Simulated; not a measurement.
# Pt4Y8, PBE with spin-orbit coupling: a self-consistent calculation at fixed positions

Program: an electronic-structure code (development build), plane waves with its own PAW datasets. The cell is a known structure type with other elements put in, at an estimated volume. It was generated, and needn't be a real material.

## Input

Lengths are in Å, energies in eV and positions fractional. Keys for the starting density, mixing and convergence are left out.

```yaml
crystal:
  lattice:
    - [7.111164, 0.0, 0.0]
    - [0.0, 4.930341, 0.0]
    - [0.0, 0.0, 8.903198]
  atoms:
    - { symbol: Pt, position: [0.24296, 0.25, 0.39987] }
    - { symbol: Pt, position: [0.25704, 0.75, 0.89987] }
    - { symbol: Pt, position: [0.74296, 0.25, 0.10013] }
    - { symbol: Pt, position: [0.75704, 0.75, 0.60013] }
    - { symbol: "Y", position: [0.1474, 0.25, 0.08075] }
    - { symbol: "Y", position: [0.3526, 0.75, 0.58075] }
    - { symbol: "Y", position: [0.6474, 0.25, 0.41925] }
    - { symbol: "Y", position: [0.8526, 0.75, 0.91925] }
    - { symbol: "Y", position: [0.01605, 0.25, 0.67592] }
    - { symbol: "Y", position: [0.48395, 0.75, 0.17592] }
    - { symbol: "Y", position: [0.51605, 0.25, 0.82408] }
    - { symbol: "Y", position: [0.98395, 0.75, 0.32408] }
kpoints:
  mp_grid: { grid: [3, 4, 2], shift: [0.5, 0.5, 0.5] }
magnetization:
  noncollinear: true
  spin_orbit: true
scf:
  occupations: { method: fermi_dirac }
hamiltonian:
  pseudopotentials: { kind: paw_fr }
  xc: pbe
basis:
  ecutwfc: 420
```

## Result

- Free energy: -81036.8048 eV per cell, -6753.0671 eV per atom (its zero depends on the PAW datasets)
- Energy extrapolated to zero smearing: -81036.6010 eV per cell
- Valence electrons: 160
- k-points at the start of the run: 4
- Spin: spinor wavefunctions, with every site's spin moment under 0.01 μB

Electrons near each atom are the smooth valence density's integral over a sphere (radii in Å: Pt 1.40, Y 1.40). The spheres may overlap, only waves up to 11 Å⁻¹ are summed, and the values aren't ionic charges.

| Atom | Electrons |
|---|---|
| Pt 1 | 16.94 |
| Pt 2 | 16.94 |
| Pt 3 | 16.94 |
| Pt 4 | 16.94 |
| Y 5 | 8.92 |
| Y 6 | 8.92 |
| Y 7 | 8.92 |
| Y 8 | 8.92 |
| Y 9 | 8.81 |
| Y 10 | 8.81 |
| Y 11 | 8.81 |
| Y 12 | 8.81 |

Long-wave Fourier components of the smooth valence density, as its integral over the cell times exp(-iG·r), in electrons:

| h k l | d, Å | Re | Im |
|---|---|---|---|
| 1 0 1 | 5.556 | 0.51 | 0.00 |
| 1 0 -1 | 5.556 | 0.51 | 0.00 |
| 0 0 2 | 4.452 | 15.6 | 0.00 |
| 0 1 1 | 4.313 | -21.2 | 0.00 |
| 0 1 -1 | 4.313 | 21.2 | 0.00 |
| 1 0 2 | 3.773 | 29.6 | 0.00 |
| 1 0 -2 | 3.773 | -29.6 | 0.00 |
| 1 1 1 | 3.688 | 24.6 | 0.00 |
| 1 1 -1 | 3.688 | 24.6 | 0.00 |
| 1 -1 1 | 3.688 | -24.6 | 0.00 |
| 1 -1 -1 | 3.688 | -24.6 | 0.00 |
| 2 0 0 | 3.556 | -32.5 | 0.00 |
| 2 0 1 | 3.302 | -9.19 | 0.00 |
| 2 0 -1 | 3.302 | 9.19 | 0.00 |

This state isn't known to be the ground state.
